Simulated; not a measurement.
# Ag2O4Rb2, BLYP: a self-consistent calculation at fixed positions

Program: an electronic-structure code (development build), plane waves with its own PAW datasets. The cell is a known structure type with other elements put in, then strained and with its atoms displaced. It was generated, and needn't be a real material.

## Input

Lengths are in Å, energies in eV and positions fractional. Keys for the starting density, mixing and convergence are left out.

```yaml
crystal:
  lattice:
    - [4.879427, -0.000708, -0.000423]
    - [2.440604, -6.131673, -0.001683]
    - [0.000481, -0.001329, -5.540329]
  atoms:
    - { symbol: Ag, position: [0.005097, 0.997268, 0.762491] }
    - { symbol: Ag, position: [0.014195, 0.994739, 0.240487] }
    - { symbol: O, position: [0.128038, 0.797861, 0.99916] }
    - { symbol: O, position: [0.914264, 0.200953, 0.52856] }
    - { symbol: O, position: [0.870068, 0.224822, 0.023115] }
    - { symbol: O, position: [0.098812, 0.800132, 0.532343] }
    - { symbol: Rb, position: [0.295225, 0.421973, 0.730958] }
    - { symbol: Rb, position: [0.711682, 0.622943, 0.250043] }
kpoints:
  mp_grid: { grid: [4, 3, 3], shift: [0.0, 0.0, 0.0] }
magnetization:
  spin_polarized: false
scf:
  occupations: { method: gaussian, width: 0.1897 }
  lower_state_search: "off"
hamiltonian:
  pseudopotentials: { kind: paw }
  xc: blyp
basis:
  ecutwfc: 420
```

## Result

- Free energy: -24041.1341 eV per cell, -3005.1418 eV per atom (its zero depends on the PAW datasets)
- Energy extrapolated to zero smearing: -24041.1341 eV per cell
- Valence electrons: 80
- k-points at the start of the run: 19
- Spin: not polarised

Electrons near each atom are the smooth valence density's integral over a sphere (radii in Å: Ag 1.40, O 0.95, Rb 1.40). The spheres may overlap, only waves up to 11 Å⁻¹ are summed, and the values aren't ionic charges.

| Atom | Electrons |
|---|---|
| Ag 1 | 19.71 |
| Ag 2 | 19.07 |
| O 3 | 5.86 |
| O 4 | 5.72 |
| O 5 | 5.68 |
| O 6 | 5.79 |
| Rb 7 | 7.49 |
| Rb 8 | 7.47 |

Long-wave Fourier components of the smooth valence density, as the integral over the cell of the density times exp(-iG·r), in electrons:

| h k l | d, Å | Re | Im |
|---|---|---|---|
| 0 1 0 | 6.131 | 28.3 | 2.20 |
| 0 0 1 | 5.540 | 1.59 | 1.29 |
| 1 1 0 | 4.534 | 44.2 | -1.35 |
| 1 0 0 | 4.533 | 44.1 | -2.13 |
| 0 1 1 | 4.112 | 7.93 | -0.18 |
| 0 1 -1 | 4.110 | -4.20 | 0.74 |
| 1 1 1 | 3.510 | -7.24 | 1.57 |
| 1 0 -1 | 3.509 | -8.82 | -0.12 |
| 1 0 1 | 3.508 | 10.3 | 1.66 |
| 1 1 -1 | 3.508 | 13.1 | -3.18 |
| 1 2 0 | 3.134 | 26.5 | -1.93 |
| 1 -1 0 | 3.133 | 24.7 | -1.69 |
| 0 2 0 | 3.066 | 12.0 | 1.80 |
| 0 0 2 | 2.770 | -14.3 | -4.86 |

This state isn't known to be the ground state.
